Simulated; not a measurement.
# ReK2Cl5Br, r2SCAN: a self-consistent calculation at fixed positions

Program: an electronic-structure code (development build), plane waves with its own PAW datasets. The cell is a crystal's, with a point defect. It was generated, and needn't be a real material.

## Input

Lengths are in Å, energies in eV and positions fractional. Keys for the starting density, mixing and convergence are left out.

```yaml
crystal:
  lattice:
    - [0.10063, 4.84174, 4.853733]
    - [4.956392, 0.007521, 4.946842]
    - [5.011267, 4.989725, -0.047355]
  atoms:
    - { symbol: Re, position: [0.985501, 0.031442, 0.94673] }
    - { symbol: K, position: [0.238364, 0.244337, 0.266847] }
    - { symbol: K, position: [0.774377, 0.804611, 0.723537] }
    - { symbol: Cl, position: [0.74797, 0.233587, 0.241047] }
    - { symbol: Cl, position: [0.222116, 0.723429, 0.253405] }
    - { symbol: Cl, position: [0.208109, 0.776483, 0.806627] }
    - { symbol: Cl, position: [0.738481, 0.225426, 0.757605] }
    - { symbol: Br, position: [0.279839, 0.217527, 0.726997] }
    - { symbol: Cl, position: [0.802739, 0.778153, 0.230764] }
kpoints:
  mp_grid: { grid: [3, 3, 3], shift: [0.0, 0.5, 0.5] }
magnetization:
  spin_polarized: false
scf:
  occupations: { method: gaussian, width: 0.0238 }
  lower_state_search: "off"
hamiltonian:
  pseudopotentials: { kind: paw }
  xc: r2scan
basis:
  ecutwfc: 500
```

## Result

- Free energy: -22185.2881 eV per cell, -2465.0320 eV per atom (its zero depends on the PAW datasets)
- Energy extrapolated to zero smearing: -22185.2845 eV per cell
- Valence electrons: 75
- k-points at the start of the run: 14
- Spin: not polarised

Electrons near each atom are the smooth valence density's integral over a sphere (radii in Å: Re 1.40, K 1.40, Cl 1.28, Br 1.40). The spheres may overlap, only waves up to 11 Å⁻¹ are summed, and the values aren't ionic charges.

| Atom | Electrons |
|---|---|
| Re 1 | 14.33 |
| K 2 | 7.79 |
| K 3 | 7.82 |
| Cl 4 | 6.24 |
| Cl 5 | 6.23 |
| Cl 6 | 6.67 |
| Cl 7 | 6.40 |
| Br 8 | 6.23 |
| Cl 9 | 6.39 |

Long-wave Fourier components of the smooth valence density, as its integral over the cell times exp(-iG·r), in electrons:

| h k l | d, Å | Re | Im |
|---|---|---|---|
| 0 0 1 | 5.780 | 12.1 | 3.03 |
| 1 1 1 | 5.707 | 16.0 | 2.98 |
| 0 1 0 | 5.695 | 18.4 | -2.44 |
| 1 0 0 | 5.553 | 16.6 | 1.40 |
| 0 1 1 | 4.931 | 8.79 | 7.96 |
| 1 1 0 | 4.922 | 10.1 | 8.07 |
| 1 0 1 | 4.909 | 7.28 | 2.57 |
| 1 1 2 | 3.536 | 10.9 | 3.28 |
| 0 1 -1 | 3.527 | 11.0 | -6.57 |
| 1 2 1 | 3.501 | 12.3 | 1.82 |
| 1 0 -1 | 3.467 | 13.4 | -0.98 |
| 2 1 1 | 3.427 | 13.1 | 1.32 |
| 1 -1 0 | 3.425 | 11.1 | 0.98 |
| 1 0 2 | 3.009 | 8.39 | 4.90 |

This state isn't known to be the ground state.
